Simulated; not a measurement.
# Zn8S7P, r2SCAN: a self-consistent calculation at fixed positions

Program: an electronic-structure code (development build), plane waves with its own PAW datasets. The cell is a crystal's, with a point defect. It was generated, and needn't be a real material.

## Input

Lengths are in Å, energies in eV and positions fractional. Keys for the starting density, mixing and convergence are left out.

```yaml
crystal:
  lattice:
    - [0.0, 5.48686739, 5.48686739]
    - [5.48686739, 0.0, 5.48686739]
    - [5.48686739, 5.48686739, 0.0]
  atoms:
    - { symbol: Zn, position: [0.0, 0.0, 0.0] }
    - { symbol: Zn, position: [0.0, 0.0, 0.5] }
    - { symbol: Zn, position: [0.0, 0.5, 0.0] }
    - { symbol: Zn, position: [0.0, 0.5, 0.5] }
    - { symbol: Zn, position: [0.5, 0.0, 0.0] }
    - { symbol: Zn, position: [0.5, 0.0, 0.5] }
    - { symbol: Zn, position: [0.5, 0.5, 0.0] }
    - { symbol: Zn, position: [0.5, 0.5, 0.5] }
    - { symbol: S, position: [0.125, 0.125, 0.125] }
    - { symbol: S, position: [0.125, 0.125, 0.625] }
    - { symbol: S, position: [0.125, 0.625, 0.125] }
    - { symbol: S, position: [0.125, 0.625, 0.625] }
    - { symbol: S, position: [0.625, 0.125, 0.125] }
    - { symbol: S, position: [0.625, 0.125, 0.625] }
    - { symbol: S, position: [0.625, 0.625, 0.125] }
    - { symbol: P, position: [0.625, 0.625, 0.625], spin: 0.56 }
kpoints:
  mp_grid: { grid: [3, 3, 3], shift: [0.0, 0.0, 0.0] }
magnetization:
  spin_polarized: true
scf:
  occupations: { method: gaussian, width: 0.0121 }
  lower_state_search: "off"
hamiltonian:
  pseudopotentials: { kind: paw }
  xc: r2scan
basis:
  ecutwfc: 500
```

## Result

- Free energy: -33718.2101 eV per cell, -2107.3881 eV per atom (its zero depends on the PAW datasets)
- Valence electrons: 143
- Spin: collinear
- Total spin moment of the cell: about 0.8 μB

Electrons near each atom are the smooth valence density's integral over a sphere (radii in Å: Zn 1.40, S 1.32, P 1.39). The spheres may overlap, only waves up to 11 Å⁻¹ are summed, and the values aren't ionic charges. The spin moments are the program's own, from other spheres that don't overlap.

| Atom | Electrons | Spin moment, μB |
|---|---|---|
| Zn 1 | 11.34 | 0.00 |
| Zn 2 | 11.34 | 0.00 |
| Zn 3 | 11.34 | 0.00 |
| Zn 4 | 11.39 | 0.02 |
| Zn 5 | 11.34 | 0.00 |
| Zn 6 | 11.39 | 0.02 |
| Zn 7 | 11.39 | 0.02 |
| Zn 8 | 11.39 | 0.02 |
| S 9 | 5.43 | 0.00 |
| S 10 | 5.42 | 0.04 |
| S 11 | 5.42 | 0.04 |
| S 12 | 5.42 | 0.04 |
| S 13 | 5.42 | 0.04 |
| S 14 | 5.42 | 0.04 |
| S 15 | 5.42 | 0.04 |
| P 16 | 4.52 | 0.22 |

Long-wave Fourier components of the smooth valence density, as its integral over the cell times exp(-iG·r), in electrons:

| h k l | d, Å | Re | Im |
|---|---|---|---|
| 0 0 1 | 6.336 | 0.66 | -0.67 |
| 0 1 0 | 6.336 | 0.66 | -0.67 |
| 1 0 0 | 6.336 | 0.66 | -0.67 |
| 1 1 1 | 6.336 | -0.66 | -0.67 |
| 0 1 1 | 5.487 | 0.00 | 0.93 |
| 1 0 1 | 5.487 | 0.00 | 0.93 |
| 1 1 0 | 5.487 | 0.00 | 0.93 |
| 0 1 -1 | 3.880 | -0.94 | 0.00 |
| 1 0 -1 | 3.880 | -0.94 | 0.00 |
| 1 1 2 | 3.880 | 0.94 | 0.00 |
| 1 2 1 | 3.880 | 0.94 | 0.00 |
| 1 -1 0 | 3.880 | -0.94 | 0.00 |
| 2 1 1 | 3.880 | 0.94 | 0.00 |
| 0 1 2 | 3.309 | -0.65 | -0.64 |

This state isn't known to be the ground state.
